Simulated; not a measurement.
# Os2Ge2Sm, PBE +U: a self-consistent calculation at fixed positions

Program: an electronic-structure code (development build), plane waves with its own PAW datasets. The cell is a known structure type with other elements put in, then strained and with its atoms displaced. It was generated, and needn't be a real material.

## Input

Lengths are in Å, energies in eV and positions fractional. Keys for the starting density, mixing and convergence are left out.

```yaml
crystal:
  lattice:
    - [-0.001097, 4.261437, 0.001747]
    - [4.256727, -0.001097, -0.002698]
    - [2.131005, 2.128104, -5.034428]
  atoms:
    - { symbol: Os, position: [0.760635, 0.223568, 0.500542] }
    - { symbol: Os, position: [0.252666, 0.759106, 0.509261] }
    - { symbol: Ge, position: [0.393744, 0.366584, 0.246053] }
    - { symbol: Ge, position: [0.61365, 0.601607, 0.746911] }
    - { symbol: Sm, position: [0.994909, 0.979575, 0.006568] }
kpoints:
  mp_grid: { grid: [5, 5, 4], shift: [0.0, 0.0, 0.0] }
magnetization:
  spin_polarized: true
scf:
  occupations: { method: cold, width: 0.2075 }
hamiltonian:
  pseudopotentials: { kind: paw }
  xc: pbe
  hubbard: { projectors: atomic, sites: [{ species: Sm, l: f, u_eff: 6.7 }] }
basis:
  ecutwfc: 420
```

## Result

- Free energy: -39603.8285 eV per cell, -7920.7657 eV per atom (its zero depends on the PAW datasets)
- Energy extrapolated to zero smearing: -39603.8323 eV per cell
- Valence electrons: 76
- k-points at the start of the run: 51
- Spin: collinear
- Total spin moment of the cell: about 6.0 μB

Electrons near each atom are the smooth valence density's integral over a sphere (radii in Å: Os 1.40, Ge 1.40, Sm 1.40). The spheres may overlap, only waves up to 11 Å⁻¹ are summed, and the values aren't ionic charges. The spin moments are the program's own, from other spheres that don't overlap.

| Atom | Electrons | Spin moment, μB |
|---|---|---|
| Os 1 | 15.01 | -0.04 |
| Os 2 | 15.01 | -0.04 |
| Ge 3 | 13.53 | 0.00 |
| Ge 4 | 13.63 | 0.00 |
| Sm 5 | 13.87 | 5.84 |

Eigenvalues of the Hubbard occupation matrices (spin up; spin down):

- Sm 5 4f: 0.00 0.96 0.97 0.98 0.99 0.99 0.99; 0.00 0.00 0.00 0.00 0.00 0.00 0.00

Long-wave Fourier components of the smooth valence density, as its integral over the cell times exp(-iG·r), in electrons:

| h k l | d, Å | Re | Im |
|---|---|---|---|
| 0 0 1 | 5.034 | -13.4 | 0.28 |
| 1 0 0 | 3.925 | -5.49 | 0.72 |
| 1 0 1 | 3.923 | -3.08 | -0.08 |
| 0 1 1 | 3.922 | -7.04 | -0.93 |
| 0 1 0 | 3.919 | -2.84 | -0.08 |
| 1 -1 0 | 3.012 | 10.0 | -1.50 |
| 1 1 1 | 3.011 | 9.78 | 3.31 |
| 1 0 -1 | 2.638 | 18.3 | 0.06 |
| 0 1 2 | 2.637 | 23.4 | 2.22 |
| 1 0 2 | 2.635 | 21.0 | -0.05 |
| 0 1 -1 | 2.634 | 18.2 | 2.12 |
| 1 -1 -1 | 2.587 | 23.5 | -1.54 |
| 1 1 2 | 2.584 | 20.3 | -0.46 |
| 1 1 0 | 2.584 | 25.1 | 1.57 |

This state isn't known to be the ground state. An open f shell has many self-consistent states, and a run often ends in a higher one.
